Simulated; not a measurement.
# Cr6P5AsTi6, r2SCAN +U: a self-consistent calculation at fixed positions

Program: an electronic-structure code (development build), plane waves with its own PAW datasets. The cell is a crystal's, with a point defect. It was generated, and needn't be a real material.

## Input

Lengths are in Å, energies in eV and positions fractional. Keys for the starting density, mixing and convergence are left out.

```yaml
crystal:
  lattice:
    - [6.428487, 0.017266, -0.016063]
    - [-3.207547, 5.486147, 3.322248]
    - [-0.016513, -0.007477, 6.64103]
  atoms:
    - { symbol: Cr, position: [0.249809, 0.995643, 0.013346] }
    - { symbol: Cr, position: [0.249128, 0.000592, 0.516555] }
    - { symbol: Cr, position: [0.757624, 0.751338, 0.133779] }
    - { symbol: Cr, position: [0.741551, 0.748239, 0.614876] }
    - { symbol: Cr, position: [0.987671, 0.261446, 0.383243] }
    - { symbol: Cr, position: [0.005348, 0.271743, 0.866995] }
    - { symbol: P, position: [0.312001, 0.666535, 0.162755] }
    - { symbol: P, position: [0.330662, 0.67138, 0.656505] }
    - { symbol: As, position: [0.679044, 0.331895, 0.329542] }
    - { symbol: P, position: [0.687202, 0.344833, 0.855711] }
    - { symbol: Ti, position: [0.57891, 0.003095, 0.263952] }
    - { symbol: Ti, position: [0.592603, 0.989682, 0.756691] }
    - { symbol: Ti, position: [0.395619, 0.400327, 0.0589] }
    - { symbol: Ti, position: [0.398522, 0.37774, 0.555137] }
    - { symbol: Ti, position: [0.014708, 0.601201, 0.442509] }
    - { symbol: Ti, position: [0.017118, 0.604481, 0.943934] }
    - { symbol: P, position: [0.979542, 0.986251, 0.261862] }
    - { symbol: P, position: [0.972412, 0.000438, 0.739097] }
kpoints:
  mp_grid: { grid: [3, 4, 3], shift: [0.0, 0.0, 0.5] }
magnetization:
  spin_polarized: false
scf:
  occupations: { method: fermi_dirac, width: 0.076 }
  lower_state_search: "off"
hamiltonian:
  pseudopotentials: { kind: paw }
  xc: r2scan
  hubbard:
    projectors: all-electron-ortho-atomic
    sites:
      - { species: Cr, l: d, u_eff: 2.04 }
      - { species: Ti, l: d, u_eff: 5.28 }
basis:
  ecutwfc: 500
```

## Result

- Free energy: -43951.3776 eV per cell, -2441.7432 eV per atom (its zero depends on the PAW datasets)
- Energy extrapolated to zero smearing: -43951.3142 eV per cell
- Valence electrons: 196
- k-points at the start of the run: 19
- Spin: not polarised

Electrons near each atom are the smooth valence density's integral over a sphere (radii in Å: Cr 1.40, P 1.39, As 1.40, Ti 1.40). The spheres may overlap, only waves up to 11 Å⁻¹ are summed, and the values aren't ionic charges.

| Atom | Electrons |
|---|---|
| Cr 1 | 13.87 |
| Cr 2 | 13.99 |
| Cr 3 | 13.95 |
| Cr 4 | 14.07 |
| Cr 5 | 14.24 |
| Cr 6 | 13.96 |
| P 7 | 5.26 |
| P 8 | 5.27 |
| As 9 | 14.99 |
| P 10 | 5.15 |
| Ti 11 | 11.19 |
| Ti 12 | 11.09 |
| Ti 13 | 10.97 |
| Ti 14 | 10.97 |
| Ti 15 | 11.20 |
| Ti 16 | 11.22 |
| P 17 | 5.49 |
| P 18 | 5.50 |

Eigenvalues of the Hubbard occupation matrices (for one spin):

- Cr 1 3d: 0.35 0.41 0.58 0.67 0.72
- Cr 2 3d: 0.37 0.40 0.62 0.67 0.69
- Cr 3 3d: 0.35 0.40 0.64 0.68 0.70
- Cr 4 3d: 0.36 0.41 0.65 0.66 0.68
- Cr 5 3d: 0.37 0.45 0.65 0.66 0.67
- Cr 6 3d: 0.37 0.45 0.61 0.65 0.68
- Ti 11 3d: 0.13 0.22 0.26 0.29 0.53
- Ti 12 3d: 0.14 0.22 0.23 0.30 0.52
- Ti 13 3d: 0.12 0.20 0.24 0.26 0.57
- Ti 14 3d: 0.13 0.21 0.21 0.25 0.57
- Ti 15 3d: 0.14 0.22 0.23 0.29 0.53
- Ti 16 3d: 0.13 0.23 0.25 0.30 0.52

Long-wave Fourier components of the smooth valence density, as its integral over the cell times exp(-iG·r), in electrons:

| h k l | d, Å | Re | Im |
|---|---|---|---|
| 0 0 1 | 5.691 | -7.11 | -8.89 |
| 0 1 1 | 5.679 | -6.18 | 9.24 |
| 1 0 0 | 5.563 | 8.44 | 6.36 |
| 1 -1 0 | 5.537 | 0.65 | -7.94 |
| 0 1 0 | 5.498 | 5.96 | -7.54 |
| 1 -1 -1 | 4.630 | 10.8 | -2.37 |
| 1 0 1 | 4.607 | 10.5 | -2.01 |
| 1 0 -1 | 3.551 | -5.98 | -9.27 |
| 1 1 1 | 3.535 | -0.99 | -6.91 |
| 1 -2 -1 | 3.532 | -1.95 | 6.07 |
| 1 -1 1 | 3.527 | -7.39 | 7.32 |
| 0 1 2 | 3.321 | 26.1 | -4.62 |
| 2 -1 0 | 3.214 | -22.0 | 10.4 |
| 0 1 -1 | 3.212 | 5.76 | 0.77 |

This state isn't known to be the ground state.
